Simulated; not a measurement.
# Mo2Cd2, HSE06: a self-consistent calculation at fixed positions

Program: an electronic-structure code (development build), plane waves with its own PAW datasets. The cell is a known structure type with other elements put in, at an estimated volume. It was generated, and needn't be a real material.

## Input

Lengths are in Å, energies in eV and positions fractional. Keys for the starting density, mixing and convergence are left out.

```yaml
crystal:
  lattice:
    - [2.919676, 0.0, 0.0]
    - [0.0, 2.919676, 0.0]
    - [0.0, 0.0, 9.002334]
  atoms:
    - { symbol: Mo, position: [0.0, 0.5, 0.608] }
    - { symbol: Mo, position: [0.5, 0.0, 0.392] }
    - { symbol: Cd, position: [0.0, 0.5, 0.13] }
    - { symbol: Cd, position: [0.5, 0.0, 0.87] }
kpoints:
  mp_grid: { grid: [4, 4, 1], shift: [0, 0, 0] }
magnetization:
  spin_polarized: false
scf:
  occupations: { method: fermi_dirac }
hamiltonian:
  pseudopotentials: { kind: paw }
  xc: hse06
basis:
  ecutwfc: 420
```

## Result

The hybrid ran on the mesh above. Its free energy and density were then corrected to a 6×6×2 mesh, by adding the change that a PBE run showed between the two meshes.

- Free energy: -26429.7473 eV per cell, -6607.4368 eV per atom (its zero depends on the PAW datasets)
- Valence electrons: 68
- k-points at the start of the run: 6
- Spin: not polarised

Electrons near each atom are the smooth valence density's integral over a sphere (radii in Å: Mo 1.40, Cd 1.40). The spheres may overlap, only waves up to 11 Å⁻¹ are summed, and the values aren't ionic charges.

| Atom | Electrons |
|---|---|
| Mo 1 | 12.48 |
| Mo 2 | 12.48 |
| Cd 3 | 18.83 |
| Cd 4 | 18.83 |

Long-wave Fourier components of the smooth valence density, as its integral over the cell times exp(-iG·r), in electrons:

| h k l | d, Å | Re | Im |
|---|---|---|---|
| 0 0 1 | 9.002 | 5.74 | 0.00 |
| 0 0 2 | 4.501 | 2.45 | 0.00 |
| 0 0 3 | 3.001 | -14.0 | 0.00 |
| 0 1 1 | 2.777 | 0.00 | 9.87 |
| 0 1 -1 | 2.777 | 0.00 | -9.87 |
| 1 0 1 | 2.777 | 0.00 | -9.87 |
| 1 0 -1 | 2.777 | 0.00 | 9.87 |
| 0 1 2 | 2.450 | 0.00 | 34.4 |
| 0 1 -2 | 2.450 | 0.00 | -34.4 |
| 1 0 2 | 2.450 | 0.00 | -34.4 |
| 1 0 -2 | 2.450 | 0.00 | 34.4 |
| 0 0 4 | 2.251 | -30.5 | 0.00 |
| 0 1 3 | 2.093 | 0.00 | 4.00 |
| 0 1 -3 | 2.093 | 0.00 | -4.00 |

This state isn't known to be the ground state.
